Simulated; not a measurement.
# Mo2Mn2S2, a composed functional: a self-consistent calculation at fixed positions

Program: an electronic-structure code (development build), plane waves with its own PAW datasets. The cell is a known structure type with other elements put in, at an estimated volume. It was generated, and needn't be a real material.

## Input

Lengths are in Å, energies in eV and positions fractional. Keys for the starting density, mixing and convergence are left out.

```yaml
crystal:
  lattice:
    - [3.256541, 0.0, 0.0]
    - [0.0, 3.256541, 0.0]
    - [0.0, 0.0, 8.244407]
  atoms:
    - { symbol: Mo, position: [0.0, 0.5, 0.9], spin: 2.0 }
    - { symbol: Mo, position: [0.5, 0.0, 0.1], spin: 2.0 }
    - { symbol: Mn, position: [0.0, 0.5, 0.335], spin: 4.5 }
    - { symbol: Mn, position: [0.5, 0.0, 0.665], spin: 4.5 }
    - { symbol: S, position: [0.0, 0.5, 0.617], spin: 0.0 }
    - { symbol: S, position: [0.5, 0.0, 0.383], spin: 0.0 }
kpoints:
  mp_grid: { grid: [3, 3, 1], shift: [0, 0, 0] }
magnetization:
  spin_polarized: true
scf:
  occupations: { method: gaussian, width: 0.0869 }
hamiltonian:
  pseudopotentials: { kind: paw }
  xc:
    exchange: pbe
    correlation: pbe
    exx: [{ coeff: 0.279, omega: 1.187 }, { coeff: 0.057 }]
basis:
  ecutwfc: 420
```

## Result

The hybrid ran on the mesh above. Its free energy and density were then corrected to a 6×6×3 mesh, by adding the change that a PBE run showed between the two meshes.

- Free energy: -19517.6364 eV per cell, -3252.9394 eV per atom (its zero depends on the PAW datasets)
- Valence electrons: 70
- k-points at the start of the run: 3
- Spin: collinear
- Total spin moment of the cell: about 7.1 μB

Electrons near each atom are the smooth valence density's integral over a sphere (radii in Å: Mo 1.40, Mn 1.40, S 1.32). The spheres may overlap, only waves up to 11 Å⁻¹ are summed, and the values aren't ionic charges. The spin moments are the program's own, from other spheres that don't overlap.

| Atom | Electrons | Spin moment, μB |
|---|---|---|
| Mo 1 | 12.58 | -0.14 |
| Mo 2 | 12.58 | -0.14 |
| Mn 3 | 14.74 | 3.55 |
| Mn 4 | 14.74 | 3.55 |
| S 5 | 5.92 | -0.02 |
| S 6 | 5.92 | -0.02 |

Long-wave Fourier components of the smooth valence density, as its integral over the cell times exp(-iG·r), in electrons:

| h k l | d, Å | Re | Im |
|---|---|---|---|
| 0 0 1 | 8.244 | -1.55 | 0.00 |
| 0 0 2 | 4.122 | -4.64 | 0.00 |
| 0 1 1 | 3.029 | 0.00 | 5.31 |
| 0 1 -1 | 3.029 | 0.00 | -5.31 |
| 1 0 1 | 3.029 | 0.00 | -5.31 |
| 1 0 -1 | 3.029 | 0.00 | 5.31 |
| 0 0 3 | 2.748 | 18.0 | 0.00 |
| 0 1 2 | 2.555 | 0.00 | -24.5 |
| 0 1 -2 | 2.555 | 0.00 | 24.5 |
| 1 0 2 | 2.555 | 0.00 | 24.5 |
| 1 0 -2 | 2.555 | 0.00 | -24.5 |
| 1 1 0 | 2.303 | -30.9 | 0.00 |
| 1 -1 0 | 2.303 | -30.9 | 0.00 |
| 1 1 1 | 2.218 | 2.00 | 0.00 |

This state isn't known to be the ground state.
